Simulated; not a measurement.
# Ir2Dy4Ga6, a composed functional: a self-consistent calculation at fixed positions

Program: an electronic-structure code (development build), plane waves with its own PAW datasets. The cell is a known structure type with other elements put in, then strained and with its atoms displaced. It was generated, and needn't be a real material.

## Input

Lengths are in Å, energies in eV and positions fractional. Keys for the starting density, mixing and convergence are left out.

```yaml
crystal:
  lattice:
    - [5.573825, -0.036115, -0.063628]
    - [-2.818189, 4.679897, 0.173158]
    - [-0.097385, 0.249796, 8.473971]
  atoms:
    - { symbol: Ir, position: [0.994985, 0.030909, 0.009454] }
    - { symbol: Ir, position: [0.010632, 0.986739, 0.479856] }
    - { symbol: Dy, position: [0.622041, 0.348281, 0.583149] }
    - { symbol: Dy, position: [0.357753, 0.69498, 0.047191] }
    - { symbol: Dy, position: [0.701038, 0.374622, 0.948498] }
    - { symbol: Dy, position: [0.328992, 0.687296, 0.457192] }
    - { symbol: Ga, position: [0.315476, 0.166387, 0.21893] }
    - { symbol: Ga, position: [0.168673, 0.304125, 0.741953] }
    - { symbol: Ga, position: [0.833107, 0.164381, 0.243272] }
    - { symbol: Ga, position: [0.650432, 0.843287, 0.731416] }
    - { symbol: Ga, position: [0.86689, 0.691851, 0.246557] }
    - { symbol: Ga, position: [0.176508, 0.873865, 0.738339] }
kpoints:
  mp_grid: { grid: [4, 4, 2], shift: [0.5, 0.0, 0.5] }
magnetization:
  spin_polarized: false
scf:
  occupations: { method: gaussian, width: 0.1991 }
hamiltonian:
  pseudopotentials: { kind: paw }
  xc: { exchange: r2scan, correlation: pbesol }
basis:
  ecutwfc: 500
```

## Result

- Free energy: -89202.8031 eV per cell, -7433.5669 eV per atom (its zero depends on the PAW datasets)
- Energy extrapolated to zero smearing: -89202.4040 eV per cell
- Valence electrons: 192
- k-points at the start of the run: 16
- Spin: not polarised

Electrons near each atom are the smooth valence density's integral over a sphere (radii in Å: Ir 1.40, Dy 1.40, Ga 1.40). The spheres may overlap, only waves up to 11 Å⁻¹ are summed, and the values aren't ionic charges.

| Atom | Electrons |
|---|---|
| Ir 1 | 16.21 |
| Ir 2 | 16.16 |
| Dy 3 | 17.99 |
| Dy 4 | 17.95 |
| Dy 5 | 17.96 |
| Dy 6 | 17.94 |
| Ga 7 | 12.49 |
| Ga 8 | 12.41 |
| Ga 9 | 12.35 |
| Ga 10 | 12.28 |
| Ga 11 | 12.43 |
| Ga 12 | 12.41 |

Long-wave Fourier components of the smooth valence density, as its integral over the cell times exp(-iG·r), in electrons:

| h k l | d, Å | Re | Im |
|---|---|---|---|
| 0 0 1 | 8.461 | 1.69 | 2.00 |
| 1 -1 0 | 4.807 | 12.3 | -3.91 |
| 1 0 0 | 4.756 | 5.38 | -3.60 |
| 0 1 0 | 4.655 | 12.0 | 1.90 |
| 1 -1 -1 | 4.272 | -5.03 | 3.22 |
| 0 0 2 | 4.231 | 8.87 | -13.7 |
| 0 1 1 | 4.185 | 1.17 | -10.3 |
| 1 0 1 | 4.166 | 3.52 | -2.83 |
| 1 0 -1 | 4.126 | 2.09 | 15.5 |
| 1 -1 1 | 4.093 | -0.34 | 4.35 |
| 0 1 -1 | 3.980 | -4.72 | -1.63 |
| 1 -1 -2 | 3.258 | -5.62 | 7.49 |
| 0 1 2 | 3.228 | -17.9 | 6.62 |
| 1 0 2 | 3.179 | -12.0 | 7.42 |

This state isn't known to be the ground state.
